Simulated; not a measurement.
# Ge2Os2Nd, PBE: a self-consistent calculation at fixed positions

Program: an electronic-structure code (development build), plane waves with its own PAW datasets. The cell is a known structure type with other elements put in, then strained and with its atoms displaced. It was generated, and needn't be a real material.

## Input

Lengths are in Å, energies in eV and positions fractional. Keys for the starting density, mixing and convergence are left out.

```yaml
crystal:
  lattice:
    - [-0.039949, 4.255867, -0.008012]
    - [4.358795, -0.039949, -0.002215]
    - [2.16205, 2.117464, -5.194635]
  atoms:
    - { symbol: Ge, position: [0.371393, 0.382003, 0.244479] }
    - { symbol: Ge, position: [0.622058, 0.622346, 0.766417] }
    - { symbol: Os, position: [0.734049, 0.228907, 0.50459] }
    - { symbol: Os, position: [0.252379, 0.776329, 0.489179] }
    - { symbol: Nd, position: [0.975963, 0.978402, 0.030712] }
kpoints:
  mp_grid: { grid: [5, 5, 4], shift: [0.0, 0.5, 0.0] }
magnetization:
  spin_polarized: true
scf:
  occupations: { method: fermi_dirac }
hamiltonian:
  pseudopotentials: { kind: paw }
  xc: pbe
basis:
  ecutwfc: 420
```

## Result

- Free energy: -38691.4845 eV per cell, -7738.2969 eV per atom (its zero depends on the PAW datasets)
- Energy extrapolated to zero smearing: -38691.3690 eV per cell
- Valence electrons: 74
- k-points at the start of the run: 51
- Spin: collinear
- Total spin moment of the cell: about 3.3 μB

Electrons near each atom are the smooth valence density's integral over a sphere (radii in Å: Ge 1.40, Os 1.40, Nd 1.40). The spheres may overlap, only waves up to 11 Å⁻¹ are summed, and the values aren't ionic charges. The spin moments are the program's own, from other spheres that don't overlap.

| Atom | Electrons | Spin moment, μB |
|---|---|---|
| Ge 1 | 13.46 | 0.00 |
| Ge 2 | 13.33 | 0.00 |
| Os 3 | 14.83 | -0.07 |
| Os 4 | 14.84 | -0.07 |
| Nd 5 | 11.53 | 3.27 |

Long-wave Fourier components of the smooth valence density, as its integral over the cell times exp(-iG·r), in electrons:

| h k l | d, Å | Re | Im |
|---|---|---|---|
| 0 0 1 | 5.189 | -14.3 | -2.61 |
| 0 1 1 | 4.020 | -9.79 | 0.27 |
| 0 1 0 | 4.017 | -3.98 | 1.37 |
| 1 0 1 | 3.942 | -7.78 | -0.13 |
| 1 0 0 | 3.932 | -8.28 | 0.94 |
| 1 -1 0 | 3.073 | 7.82 | -0.33 |
| 1 1 1 | 3.017 | 7.93 | -0.75 |
| 0 1 2 | 2.711 | 17.8 | -2.32 |
| 0 1 -1 | 2.708 | 13.7 | 2.20 |
| 1 0 2 | 2.689 | 17.0 | -1.78 |
| 1 0 -1 | 2.679 | 18.8 | 2.58 |
| 1 -1 1 | 2.647 | 22.7 | 0.27 |
| 1 -1 -1 | 2.642 | 21.7 | 1.79 |
| 1 1 2 | 2.612 | 22.6 | 0.38 |

This state isn't known to be the ground state. An open f shell has many self-consistent states, and a run often ends in a higher one.
